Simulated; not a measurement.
# Na6W2O6N2, r2SCAN: a self-consistent calculation at fixed positions

Program: an electronic-structure code (development build), plane waves with its own PAW datasets. The cell is a known structure type with other elements put in, then strained and with its atoms displaced. It was generated, and needn't be a real material.

## Input

Lengths are in Å, energies in eV and positions fractional. Keys for the starting density, mixing and convergence are left out.

```yaml
crystal:
  lattice:
    - [7.748405, 0.284301, -0.245094]
    - [0.245205, 6.326315, -0.021409]
    - [-0.190716, -0.019315, 5.594208]
  atoms:
    - { symbol: Na, position: [0.240209, 0.331489, 0.985568] }
    - { symbol: Na, position: [0.255891, 0.675696, 0.488634] }
    - { symbol: Na, position: [0.757902, 0.326542, 0.992286] }
    - { symbol: Na, position: [0.749011, 0.669517, 0.479033] }
    - { symbol: W, position: [0.99691, 0.834433, 0.993177] }
    - { symbol: W, position: [0.502502, 0.168771, 0.491608] }
    - { symbol: O, position: [0.206746, 0.69529, 0.906338] }
    - { symbol: O, position: [0.29452, 0.316456, 0.382111] }
    - { symbol: O, position: [0.786253, 0.708237, 0.906148] }
    - { symbol: O, position: [0.704547, 0.303284, 0.400543] }
    - { symbol: Na, position: [0.500317, 0.848428, 0.996563] }
    - { symbol: Na, position: [0.00144, 0.160849, 0.487085] }
    - { symbol: "N", position: [0.500266, 0.175896, 0.815491] }
    - { symbol: "N", position: [0.997197, 0.821164, 0.315948] }
    - { symbol: O, position: [0.002057, 0.100559, 0.898036] }
    - { symbol: O, position: [0.509968, 0.894314, 0.396091] }
kpoints:
  mp_grid: { grid: [3, 3, 3], shift: [0.5, 0.5, 0.0] }
magnetization:
  spin_polarized: false
scf:
  occupations: { method: fermi_dirac }
  lower_state_search: "off"
hamiltonian:
  pseudopotentials: { kind: paw }
  xc: r2scan
basis:
  ecutwfc: 500
```

## Result

- Free energy: -33919.2984 eV per cell, -2119.9561 eV per atom (its zero depends on the PAW datasets)
- Energy extrapolated to zero smearing: -33919.2984 eV per cell
- Valence electrons: 128
- k-points at the start of the run: 14
- Spin: not polarised

Electrons near each atom are the smooth valence density's integral over a sphere (radii in Å: Na 1.40, W 1.40, O 0.95, N 1.02). The spheres may overlap, only waves up to 11 Å⁻¹ are summed, and the values aren't ionic charges.

| Atom | Electrons |
|---|---|
| Na 1 | 8.37 |
| Na 2 | 8.34 |
| Na 3 | 8.31 |
| Na 4 | 8.34 |
| W 5 | 13.59 |
| W 6 | 13.44 |
| O 7 | 5.71 |
| O 8 | 5.72 |
| O 9 | 5.69 |
| O 10 | 5.68 |
| Na 11 | 8.36 |
| Na 12 | 8.31 |
| N 13 | 4.93 |
| N 14 | 4.95 |
| O 15 | 5.81 |
| O 16 | 5.78 |

Long-wave Fourier components of the smooth valence density, as its integral over the cell times exp(-iG·r), in electrons:

| h k l | d, Å | Re | Im |
|---|---|---|---|
| 1 0 0 | 7.719 | 0.17 | 0.85 |
| 0 1 0 | 6.313 | 11.0 | 0.20 |
| 0 0 1 | 5.585 | 0.77 | -2.01 |
| 1 1 0 | 5.077 | -0.28 | 12.7 |
| 1 -1 0 | 4.716 | 0.11 | -9.77 |
| 1 0 -1 | 4.672 | 15.3 | -2.48 |
| 1 0 1 | 4.391 | 15.7 | 1.40 |
| 0 1 -1 | 4.190 | 0.89 | 9.73 |
| 0 1 1 | 4.176 | 0.90 | 11.2 |
| 2 0 0 | 3.859 | 4.07 | -0.96 |
| 1 1 -1 | 3.845 | 3.13 | -0.81 |
| 1 1 1 | 3.675 | 2.96 | 0.96 |
| 1 -1 -1 | 3.672 | 4.28 | 0.72 |
| 1 -1 1 | 3.539 | 4.15 | 0.60 |

This state isn't known to be the ground state.
